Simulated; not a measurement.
# Bi4Te4S2, r2SCAN: a self-consistent calculation at fixed positions

Program: an electronic-structure code (development build), plane waves with its own PAW datasets. The cell is a slab in vacuum. It was generated, and needn't be a real material.

## Input

Lengths are in Å, energies in eV and positions fractional. Keys for the starting density, mixing and convergence are left out.

```yaml
crystal:
  lattice:
    - [4.331275, 0.0, 0.0]
    - [-2.290322, 3.779958, 0.0]
    - [0.0, 0.0, 28.013234]
  atoms:
    - { symbol: Bi, position: [0.753702, 0.102511, 0.24013] }
    - { symbol: Bi, position: [0.996231, 0.668896, 0.595006] }
    - { symbol: Bi, position: [0.486239, 0.472757, 0.112671] }
    - { symbol: Bi, position: [0.710893, 0.057896, 0.471564] }
    - { symbol: Te, position: [0.423635, 0.430064, 0.307992] }
    - { symbol: Te, position: [0.640644, 0.989334, 0.662077] }
    - { symbol: Te, position: [0.821457, 0.154312, 0.049512] }
    - { symbol: Te, position: [0.037213, 0.724045, 0.404646] }
    - { symbol: S, position: [0.117706, 0.773483, 0.178865] }
    - { symbol: S, position: [0.350529, 0.331198, 0.533593] }
kpoints:
  mp_grid: { grid: [5, 5, 1], shift: [0.0, 0.5, 0.0] }
magnetization:
  spin_polarized: false
scf:
  occupations: { method: gaussian, width: 0.0293 }
  lower_state_search: "off"
hamiltonian:
  pseudopotentials: { kind: paw }
  xc: r2scan
basis:
  ecutwfc: 500
```

## Result

- Free energy: -79437.9015 eV per cell, -7943.7901 eV per atom (its zero depends on the PAW datasets)
- Energy extrapolated to zero smearing: -79437.9015 eV per cell
- Valence electrons: 136
- k-points at the start of the run: 13
- Spin: not polarised

Electrons near each atom are the smooth valence density's integral over a sphere (radii in Å: Bi 1.40, Te 1.40, S 1.32). The spheres may overlap, only waves up to 11 Å⁻¹ are summed, and the values aren't ionic charges.

| Atom | Electrons |
|---|---|
| Bi 1 | 12.59 |
| Bi 2 | 12.59 |
| Bi 3 | 12.60 |
| Bi 4 | 12.61 |
| Te 5 | 14.01 |
| Te 6 | 14.01 |
| Te 7 | 14.05 |
| Te 8 | 14.02 |
| S 9 | 5.20 |
| S 10 | 5.22 |

Long-wave Fourier components of the smooth valence density, as its integral over the cell times exp(-iG·r), in electrons:

| h k l | d, Å | Re | Im |
|---|---|---|---|
| 0 0 1 | 28.013 | -29.9 | -38.0 |
| 0 0 2 | 14.007 | 8.08 | -29.4 |
| 0 0 3 | 9.338 | 12.1 | -5.69 |
| 0 0 4 | 7.003 | -9.91 | -6.49 |
| 0 0 5 | 5.603 | -6.15 | -31.7 |
| 0 0 6 | 4.669 | -10.1 | 9.22 |
| 0 0 7 | 4.002 | -2.34 | 0.24 |
| 1 -1 0 | 3.811 | -9.69 | 12.0 |
| 0 1 0 | 3.780 | 6.83 | -4.21 |
| 1 -1 1 | 3.776 | 10.1 | -0.35 |
| 1 -1 -1 | 3.776 | 8.66 | 22.5 |
| 0 1 1 | 3.746 | -14.4 | -5.70 |
| 0 1 -1 | 3.746 | 5.45 | -28.3 |
| 1 0 0 | 3.704 | -2.79 | 23.6 |

This state isn't known to be the ground state.
